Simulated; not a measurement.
# Be2ReF6Mg, a composed functional: a self-consistent calculation at fixed positions

Program: an electronic-structure code (development build), plane waves with its own PAW datasets. The cell is a known structure type with other elements put in, at an estimated volume. It was generated, and needn't be a real material.

## Input

Lengths are in Å, energies in eV and positions fractional. Keys for the starting density, mixing and convergence are left out.

```yaml
crystal:
  lattice:
    - [0.0, 3.658371, 3.658371]
    - [3.658371, 0.0, 3.658371]
    - [3.658371, 3.658371, 0.0]
  atoms:
    - { symbol: Be, position: [0.25, 0.25, 0.25] }
    - { symbol: Be, position: [0.75, 0.75, 0.75] }
    - { symbol: Re, position: [0.0, 0.0, 0.0] }
    - { symbol: F, position: [0.7575, 0.2425, 0.2425] }
    - { symbol: F, position: [0.2425, 0.7575, 0.2425] }
    - { symbol: F, position: [0.2425, 0.7575, 0.7575] }
    - { symbol: F, position: [0.7575, 0.2425, 0.7575] }
    - { symbol: F, position: [0.2425, 0.2425, 0.7575] }
    - { symbol: F, position: [0.7575, 0.7575, 0.2425] }
    - { symbol: Mg, position: [0.5, 0.5, 0.5] }
kpoints:
  mp_grid: { grid: [4, 4, 4], shift: [0.0, 0.0, 0.0] }
magnetization:
  spin_polarized: false
scf:
  occupations: { method: fermi_dirac }
  lower_state_search: "off"
hamiltonian:
  pseudopotentials: { kind: paw }
  xc: { exchange: b88, correlation: lda }
basis:
  ecutwfc: 420
```

## Result

- Free energy: -18025.8488 eV per cell, -1802.5849 eV per atom (its zero depends on the PAW datasets)
- Energy extrapolated to zero smearing: -18025.6769 eV per cell
- Valence electrons: 71
- k-points at the start of the run: 8
- Spin: not polarised

Electrons near each atom are the smooth valence density's integral over a sphere (radii in Å: Be 1.31, Re 1.40, F 0.96, Mg 1.40). The spheres may overlap, only waves up to 11 Å⁻¹ are summed, and the values aren't ionic charges.

| Atom | Electrons |
|---|---|
| Be 1 | 1.38 |
| Be 2 | 1.38 |
| Re 3 | 16.65 |
| F 4 | 6.95 |
| F 5 | 6.95 |
| F 6 | 6.95 |
| F 7 | 6.95 |
| F 8 | 6.95 |
| F 9 | 6.95 |
| Mg 10 | 10.79 |

Long-wave Fourier components of the smooth valence density, as its integral over the cell times exp(-iG·r), in electrons:

| h k l | d, Å | Re | Im |
|---|---|---|---|
| 0 1 0 | 4.224 | 4.38 | 0.00 |
| 1 0 0 | 4.224 | 4.38 | 0.00 |
| 1 1 1 | 4.224 | 4.38 | 0.00 |
| 0 0 1 | 4.224 | 4.38 | 0.00 |
| 1 1 0 | 3.658 | 27.6 | 0.00 |
| 0 1 1 | 3.658 | 27.6 | 0.00 |
| 1 0 1 | 3.658 | 27.6 | 0.00 |
| 1 -1 0 | 2.587 | 4.31 | 0.00 |
| 0 1 -1 | 2.587 | 4.31 | 0.00 |
| 1 0 -1 | 2.587 | 4.31 | 0.00 |
| 1 2 1 | 2.587 | 4.31 | 0.00 |
| 2 1 1 | 2.587 | 4.31 | 0.00 |
| 1 1 2 | 2.587 | 4.31 | 0.00 |
| 1 2 0 | 2.206 | -0.91 | 0.00 |

This state isn't known to be the ground state.
